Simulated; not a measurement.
# P2Zn2Ge4, a composed functional: a self-consistent calculation at fixed positions

Program: an electronic-structure code (development build), plane waves with its own PAW datasets. The cell is a known structure type with other elements put in, then strained and with its atoms displaced. It was generated, and needn't be a real material.

## Input

Lengths are in Å, energies in eV and positions fractional. Keys for the starting density, mixing and convergence are left out.

```yaml
crystal:
  lattice:
    - [4.111496, 3.224474, -0.001873]
    - [4.126902, -3.244123, 0.008135]
    - [-0.003806, 0.007758, -4.997518]
  atoms:
    - { symbol: P, position: [0.241518, 0.764538, 0.784782] }
    - { symbol: P, position: [0.727016, 0.262189, 0.273805] }
    - { symbol: Zn, position: [0.497713, 0.483094, 0.018468] }
    - { symbol: Zn, position: [0.505799, 0.512567, 0.489004] }
    - { symbol: Ge, position: [0.685411, 0.958881, 0.757674] }
    - { symbol: Ge, position: [0.30184, 0.036087, 0.281033] }
    - { symbol: Ge, position: [0.964069, 0.706633, 0.208104] }
    - { symbol: Ge, position: [0.026502, 0.301169, 0.767173] }
kpoints:
  mp_grid: { grid: [2, 2, 2], shift: [0, 0, 0] }
magnetization:
  spin_polarized: false
scf:
  occupations: { method: fermi_dirac }
hamiltonian:
  pseudopotentials: { kind: paw }
  xc:
    exchange: pbe
    correlation: pbe
    exx: { coeff: 0.276, omega: 0.255 }
basis:
  ecutwfc: 420
```

## Result

The hybrid ran on the mesh above. Its free energy and density were then corrected to a 4×4×4 mesh, by adding the change that a PBE run showed between the two meshes.

- Free energy: -25326.6784 eV per cell, -3165.8348 eV per atom (its zero depends on the PAW datasets)
- Valence electrons: 90
- k-points at the start of the run: 8
- Spin: not polarised

Electrons near each atom are the smooth valence density's integral over a sphere (radii in Å: P 1.39, Zn 1.40, Ge 1.40). The spheres may overlap, only waves up to 11 Å⁻¹ are summed, and the values aren't ionic charges.

| Atom | Electrons |
|---|---|
| P 1 | 4.82 |
| P 2 | 5.42 |
| Zn 3 | 12.19 |
| Zn 4 | 12.15 |
| Ge 5 | 12.65 |
| Ge 6 | 12.68 |
| Ge 7 | 12.70 |
| Ge 8 | 12.62 |

Long-wave Fourier components of the smooth valence density, as its integral over the cell times exp(-iG·r), in electrons:

| h k l | d, Å | Re | Im |
|---|---|---|---|
| 0 1 0 | 5.099 | -4.39 | 0.24 |
| 1 0 0 | 5.076 | -6.14 | 0.57 |
| 0 0 1 | 4.997 | 2.83 | -1.45 |
| 1 1 0 | 4.119 | 1.85 | -0.62 |
| 0 1 -1 | 3.575 | -12.3 | -0.29 |
| 1 0 1 | 3.564 | -6.30 | 3.24 |
| 0 1 1 | 3.563 | 7.39 | 3.00 |
| 1 0 -1 | 3.558 | 14.9 | -0.27 |
| 1 -1 0 | 3.234 | 8.93 | -1.39 |
| 1 1 -1 | 3.181 | -2.22 | 8.05 |
| 1 1 1 | 3.176 | 0.36 | 2.62 |
| 1 -1 1 | 2.719 | -36.0 | -3.13 |
| 1 -1 -1 | 2.711 | 35.3 | 2.70 |
| 0 2 0 | 2.550 | 13.7 | 2.05 |

This state isn't known to be the ground state.
